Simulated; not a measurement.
# SH2, r2SCAN: a self-consistent calculation at fixed positions

Program: an electronic-structure code (development build), plane waves with its own PAW datasets. The system is an isolated atom, molecule or cluster in a periodic box.

## Input

Lengths are in Å, energies in eV and positions fractional. Keys for the starting density, mixing and convergence are left out.

```yaml
crystal:
  lattice:
    - [10.564975, 0.0, 0.0]
    - [0.0, 11.380732, 0.0]
    - [0.0, 0.0, 10.317565]
  atoms:
    - { symbol: S, position: [0.451248848, 0.480970745, 0.462069559] }
    - { symbol: H, position: [0.548751152, 0.418903902, 0.532887399] }
    - { symbol: H, position: [0.458839145, 0.581096098, 0.537930441] }
kpoints:
  mp_grid: { grid: [1, 1, 1], shift: [0.0, 0.0, 0.0] }
magnetization:
  spin_polarized: false
scf:
  occupations: { method: fixed }
  lower_state_search: "off"
hamiltonian:
  pseudopotentials: { kind: paw }
  xc: r2scan
basis:
  ecutwfc: 500
```

## Result

- Free energy: -937.8342 eV per cell, -312.6114 eV per atom (its zero depends on the PAW datasets)
- Valence electrons: 8
- k-points at the start of the run: 1
- Spin: not polarised

Electrons near each atom are the smooth valence density's integral over a sphere (radii in Å: S 1.32, H 0.66). The spheres may overlap, only waves up to 11 Å⁻¹ are summed, and the values aren't ionic charges.

| Atom | Electrons |
|---|---|
| S 1 | 5.48 |
| H 2 | 0.66 |
| H 3 | 0.72 |

Long-wave Fourier components of the smooth valence density, as its integral over the cell times exp(-iG·r), in electrons:

| h k l | d, Å | Re | Im |
|---|---|---|---|
| 0 1 0 | 11.381 | -7.34 | -0.70 |
| 1 0 0 | 10.565 | -7.15 | -1.70 |
| 0 0 1 | 10.318 | -7.26 | -0.98 |
| 1 1 0 | 7.743 | 6.54 | 2.19 |
| 1 -1 0 | 7.743 | 6.59 | 0.99 |
| 0 1 1 | 7.644 | 6.53 | 1.59 |
| 0 1 -1 | 7.644 | 6.80 | -0.31 |
| 1 0 1 | 7.381 | 6.18 | 2.40 |
| 1 0 -1 | 7.381 | 6.82 | 0.67 |
| 1 1 1 | 6.193 | -5.53 | -2.74 |
| 1 1 -1 | 6.193 | -6.36 | -1.23 |
| 1 -1 1 | 6.193 | -5.79 | -1.81 |
| 1 -1 -1 | 6.193 | -6.17 | 0.03 |
| 0 2 0 | 5.690 | 5.65 | 1.16 |

This state isn't known to be the ground state.
